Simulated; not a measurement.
# Hf4Mn7H, r2SCAN: a self-consistent calculation at fixed positions

Program: an electronic-structure code (development build), plane waves with its own PAW datasets. The cell is a crystal's, with a point defect. It was generated, and needn't be a real material.

## Input

Lengths are in Å, energies in eV and positions fractional. Keys for the starting density, mixing and convergence are left out.

```yaml
crystal:
  lattice:
    - [5.031827, 0.036513, 0.016966]
    - [-2.484293, 4.406431, -0.034032]
    - [0.027896, -0.048508, 8.310079]
  atoms:
    - { symbol: Hf, position: [0.302937, 0.690104, 0.050357] }
    - { symbol: Hf, position: [0.65675, 0.31049, 0.563255] }
    - { symbol: Hf, position: [0.336856, 0.678254, 0.419083] }
    - { symbol: Hf, position: [0.633934, 0.342748, 0.93729] }
    - { symbol: Mn, position: [0.851092, 0.675805, 0.250805] }
    - { symbol: Mn, position: [0.153705, 0.81672, 0.72318] }
    - { symbol: Mn, position: [0.360788, 0.180242, 0.229772] }
    - { symbol: Mn, position: [0.218383, 0.396376, 0.804196] }
    - { symbol: Mn, position: [0.782296, 0.142, 0.276945] }
    - { symbol: H, position: [0.677734, 0.81439, 0.752954] }
    - { symbol: Mn, position: [0.943468, 0.975697, 0.983189] }
    - { symbol: Mn, position: [0.984954, 0.002705, 0.4896] }
kpoints:
  mp_grid: { grid: [4, 4, 2], shift: [0.5, 0.5, 0.5] }
magnetization:
  spin_polarized: false
scf:
  occupations: { method: gaussian, width: 0.0436 }
  lower_state_search: "off"
hamiltonian:
  pseudopotentials: { kind: paw }
  xc: r2scan
basis:
  ecutwfc: 500
```

## Result

- Free energy: -90269.2944 eV per cell, -7522.4412 eV per atom (its zero depends on the PAW datasets)
- Energy extrapolated to zero smearing: -90269.2884 eV per cell
- Valence electrons: 210
- k-points at the start of the run: 16
- Spin: not polarised

Electrons near each atom are the smooth valence density's integral over a sphere (radii in Å: Hf 1.40, Mn 1.40, H 0.66). The spheres may overlap, only waves up to 11 Å⁻¹ are summed, and the values aren't ionic charges.

| Atom | Electrons |
|---|---|
| Hf 1 | 24.12 |
| Hf 2 | 23.91 |
| Hf 3 | 23.99 |
| Hf 4 | 24.07 |
| Mn 5 | 14.77 |
| Mn 6 | 14.56 |
| Mn 7 | 14.79 |
| Mn 8 | 14.79 |
| Mn 9 | 14.94 |
| H 10 | 0.48 |
| Mn 11 | 14.57 |
| Mn 12 | 14.67 |

Long-wave Fourier components of the smooth valence density, as its integral over the cell times exp(-iG·r), in electrons:

| h k l | d, Å | Re | Im |
|---|---|---|---|
| 0 0 1 | 8.309 | 3.60 | -14.1 |
| 0 1 0 | 4.424 | -8.63 | -2.18 |
| 1 0 0 | 4.401 | -8.30 | -8.35 |
| 1 -1 0 | 4.347 | -17.7 | -14.0 |
| 0 0 2 | 4.155 | 23.3 | 14.3 |
| 0 1 -1 | 3.924 | -21.9 | 12.7 |
| 1 0 1 | 3.890 | 3.56 | -2.27 |
| 1 0 -1 | 3.889 | -7.10 | -12.0 |
| 0 1 1 | 3.886 | 6.66 | -9.50 |
| 1 -1 1 | 3.870 | 18.3 | -0.98 |
| 1 -1 -1 | 3.833 | -7.55 | -2.02 |
| 0 1 -2 | 3.046 | -5.75 | 10.9 |
| 1 0 2 | 3.022 | -11.7 | 7.51 |
| 1 -1 2 | 3.021 | -25.6 | 18.3 |

This state isn't known to be the ground state.
